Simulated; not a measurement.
# SiAs6N2, r2SCAN: a self-consistent calculation at fixed positions

Program: an electronic-structure code (development build), plane waves with its own PAW datasets. The cell is a known structure type with other elements put in, then strained and with its atoms displaced. It was generated, and needn't be a real material.

## Input

Lengths are in Å, energies in eV and positions fractional. Keys for the starting density, mixing and convergence are left out.

```yaml
crystal:
  lattice:
    - [6.866689, 0.046341, 0.030087]
    - [-3.393212, 5.820688, 0.072009]
    - [0.024916, 0.083243, 5.834979]
  atoms:
    - { symbol: Si, position: [0.012267, 0.003748, 0.007629] }
    - { symbol: As, position: [0.127398, 0.865998, 0.198542] }
    - { symbol: As, position: [0.129251, 0.262717, 0.195133] }
    - { symbol: As, position: [0.728287, 0.877546, 0.194802] }
    - { symbol: As, position: [0.851537, 0.126474, 0.80223] }
    - { symbol: As, position: [0.274552, 0.135938, 0.784234] }
    - { symbol: As, position: [0.861596, 0.722386, 0.806284] }
    - { symbol: "N", position: [0.348813, 0.669216, 0.245833] }
    - { symbol: "N", position: [0.673781, 0.330876, 0.74822] }
kpoints:
  mp_grid: { grid: [3, 3, 3], shift: [0.0, 0.0, 0.0] }
magnetization:
  spin_polarized: false
scf:
  occupations: { method: fermi_dirac, width: 0.0219 }
  lower_state_search: "off"
hamiltonian:
  pseudopotentials: { kind: paw }
  xc: r2scan
basis:
  ecutwfc: 500
```

## Result

- Free energy: -30572.4372 eV per cell, -3396.9375 eV per atom (its zero depends on the PAW datasets)
- Energy extrapolated to zero smearing: -30572.4282 eV per cell
- Valence electrons: 104
- k-points at the start of the run: 14
- Spin: not polarised

Electrons near each atom are the smooth valence density's integral over a sphere (radii in Å: Si 1.40, As 1.40, N 1.02). The spheres may overlap, only waves up to 11 Å⁻¹ are summed, and the values aren't ionic charges.

| Atom | Electrons |
|---|---|
| Si 1 | 7.31 |
| As 2 | 14.34 |
| As 3 | 14.32 |
| As 4 | 14.22 |
| As 5 | 14.13 |
| As 6 | 14.10 |
| As 7 | 14.10 |
| N 8 | 4.32 |
| N 9 | 4.36 |

Long-wave Fourier components of the smooth valence density, as its integral over the cell times exp(-iG·r), in electrons:

| h k l | d, Å | Re | Im |
|---|---|---|---|
| 1 0 0 | 5.955 | 29.1 | 1.74 |
| 1 -1 0 | 5.885 | 29.1 | 0.27 |
| 0 1 0 | 5.842 | 31.3 | -0.56 |
| 0 0 1 | 5.833 | 27.6 | 0.26 |
| 1 0 1 | 4.214 | -6.55 | 0.20 |
| 0 1 1 | 4.189 | 28.8 | -0.06 |
| 1 -1 -1 | 4.158 | -8.71 | 2.18 |
| 1 -1 1 | 4.127 | 30.0 | 0.16 |
| 1 0 -1 | 4.122 | 29.5 | 3.35 |
| 0 1 -1 | 4.069 | -6.81 | 2.25 |
| 2 -1 0 | 3.433 | -5.82 | -3.51 |
| 1 1 0 | 3.407 | -4.59 | 0.80 |
| 1 -2 0 | 3.368 | -4.61 | 1.91 |
| 1 1 1 | 2.981 | -3.20 | -0.83 |

This state isn't known to be the ground state.
